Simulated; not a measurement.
# Ba2Y2Cd2Te6, r2SCAN: a self-consistent calculation at fixed positions

Program: an electronic-structure code (development build), plane waves with its own PAW datasets. The cell is a crystal's, with a point defect. It was generated, and needn't be a real material.

## Input

Lengths are in Å, energies in eV and positions fractional. Keys for the starting density, mixing and convergence are left out.

```yaml
crystal:
  lattice:
    - [4.544625, 0.010755, -0.007442]
    - [2.25447, -7.4997, 0.010657]
    - [0.018843, 0.021943, -11.507551]
  atoms:
    - { symbol: Ba, position: [0.712637, 0.472102, 0.726163] }
    - { symbol: Ba, position: [0.340126, 0.490173, 0.248229] }
    - { symbol: "Y", position: [0.993286, 0.970853, 0.987745] }
    - { symbol: "Y", position: [0.907398, 0.0011, 0.527023] }
    - { symbol: Cd, position: [0.408531, 0.012144, 0.727707] }
    - { symbol: Te, position: [0.555926, 0.909935, 0.219859] }
    - { symbol: Te, position: [0.293948, 0.29624, 0.92133] }
    - { symbol: Te, position: [0.595224, 0.745443, 0.45821] }
    - { symbol: Te, position: [0.597795, 0.704561, 0.054299] }
    - { symbol: Te, position: [0.389833, 0.260566, 0.551617] }
    - { symbol: Cd, position: [0.069933, 0.85458, 0.737714] }
    - { symbol: Te, position: [0.935946, 0.210787, 0.271957] }
kpoints:
  mp_grid: { grid: [4, 3, 2], shift: [0.0, 0.0, 0.5] }
magnetization:
  spin_polarized: false
scf:
  occupations: { method: fermi_dirac }
  lower_state_search: "off"
hamiltonian:
  pseudopotentials: { kind: paw }
  xc: r2scan
basis:
  ecutwfc: 500
```

## Result

- Free energy: -78161.4294 eV per cell, -6513.4524 eV per atom (its zero depends on the PAW datasets)
- Energy extrapolated to zero smearing: -78161.3240 eV per cell
- Valence electrons: 178
- k-points at the start of the run: 12
- Spin: not polarised

Electrons near each atom are the smooth valence density's integral over a sphere (radii in Å: Ba 1.40, Y 1.40, Cd 1.40, Te 1.40). The spheres may overlap, only waves up to 11 Å⁻¹ are summed, and the values aren't ionic charges.

| Atom | Electrons |
|---|---|
| Ba 1 | 7.36 |
| Ba 2 | 7.42 |
| Y 3 | 8.69 |
| Y 4 | 8.99 |
| Cd 5 | 19.08 |
| Te 6 | 14.25 |
| Te 7 | 14.14 |
| Te 8 | 14.20 |
| Te 9 | 14.35 |
| Te 10 | 14.34 |
| Cd 11 | 19.16 |
| Te 12 | 14.25 |

Long-wave Fourier components of the smooth valence density, as its integral over the cell times exp(-iG·r), in electrons:

| h k l | d, Å | Re | Im |
|---|---|---|---|
| 0 0 1 | 11.507 | -6.02 | 13.7 |
| 0 1 0 | 7.505 | 38.6 | 6.60 |
| 0 1 -1 | 6.297 | -7.18 | -10.9 |
| 0 1 1 | 6.275 | -6.22 | 20.2 |
| 0 0 2 | 5.754 | -16.9 | -11.2 |
| 0 1 -2 | 4.575 | -29.1 | 9.18 |
| 0 1 2 | 4.558 | -7.82 | -9.21 |
| 1 0 0 | 4.355 | -22.8 | -7.43 |
| 1 1 0 | 4.344 | -14.0 | -12.6 |
| 1 0 1 | 4.079 | 30.0 | 0.14 |
| 1 0 -1 | 4.068 | -20.7 | -11.0 |
| 1 1 1 | 4.067 | -16.5 | -3.10 |
| 1 1 -1 | 4.061 | 13.9 | -5.86 |
| 0 0 3 | 3.836 | 3.37 | -0.89 |

This state isn't known to be the ground state.
